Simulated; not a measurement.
# Cl6ZrCs2, r2SCAN: a self-consistent calculation at fixed positions

Program: an electronic-structure code (development build), plane waves with its own PAW datasets. The cell is a known structure type with other elements put in, at an estimated volume. It was generated, and needn't be a real material.

## Input

Lengths are in Å, energies in eV and positions fractional. Keys for the starting density, mixing and convergence are left out.

```yaml
crystal:
  lattice:
    - [7.413327, 0.0, 0.0]
    - [-3.706664, 6.420131, 0.0]
    - [0.0, 0.0, 6.010268]
  atoms:
    - { symbol: Cl, position: [0.17, 0.83, 0.25] }
    - { symbol: Cl, position: [0.17, 0.34, 0.25] }
    - { symbol: Cl, position: [0.66, 0.83, 0.25] }
    - { symbol: Cl, position: [0.83, 0.17, 0.75] }
    - { symbol: Cl, position: [0.34, 0.17, 0.75] }
    - { symbol: Cl, position: [0.83, 0.66, 0.75] }
    - { symbol: Zr, position: [0.0, 0.0, 0.0] }
    - { symbol: Cs, position: [0.6667, 0.3333, 0.25] }
    - { symbol: Cs, position: [0.3333, 0.6667, 0.75] }
kpoints:
  mp_grid: { grid: [3, 3, 3], shift: [0.0, 0.0, 0.5] }
magnetization:
  spin_polarized: false
scf:
  occupations: { method: gaussian, width: 0.0106 }
  lower_state_search: "off"
hamiltonian:
  pseudopotentials: { kind: paw }
  xc: r2scan
basis:
  ecutwfc: 500
```

## Result

- Free energy: -22087.9370 eV per cell, -2454.2152 eV per atom (its zero depends on the PAW datasets)
- Energy extrapolated to zero smearing: -22087.9370 eV per cell
- Valence electrons: 72
- k-points at the start of the run: 10
- Spin: not polarised

Electrons near each atom are the smooth valence density's integral over a sphere (radii in Å: Cl 1.28, Zr 1.40, Cs 1.40). The spheres may overlap, only waves up to 11 Å⁻¹ are summed, and the values aren't ionic charges.

| Atom | Electrons |
|---|---|
| Cl 1 | 6.20 |
| Cl 2 | 6.20 |
| Cl 3 | 6.20 |
| Cl 4 | 6.20 |
| Cl 5 | 6.20 |
| Cl 6 | 6.20 |
| Zr 7 | 9.51 |
| Cs 8 | 6.68 |
| Cs 9 | 6.68 |

Long-wave Fourier components of the smooth valence density, as the integral over the cell of the density times exp(-iG·r), in electrons:

| h k l | d, Å | Re | Im |
|---|---|---|---|
| 1 0 0 | 6.420 | 8.13 | 0.00 |
| 0 1 0 | 6.420 | 8.13 | 0.00 |
| 1 -1 0 | 6.420 | 8.12 | 0.00 |
| 0 0 1 | 6.010 | 9.43 | 0.00 |
| 0 1 1 | 4.388 | 8.24 | 0.00 |
| 0 1 -1 | 4.388 | 7.43 | 0.00 |
| 1 0 1 | 4.388 | 7.43 | 0.00 |
| 1 0 -1 | 4.388 | 8.24 | 0.00 |
| 1 -1 1 | 4.388 | 8.24 | 0.00 |
| 1 -1 -1 | 4.388 | 7.42 | 0.00 |
| 1 1 0 | 3.707 | 6.41 | 0.00 |
| 2 -1 0 | 3.707 | 6.41 | 0.00 |
| 1 -2 0 | 3.707 | 6.41 | 0.00 |
| 2 0 0 | 3.210 | -8.84 | 0.00 |

This state isn't known to be the ground state.
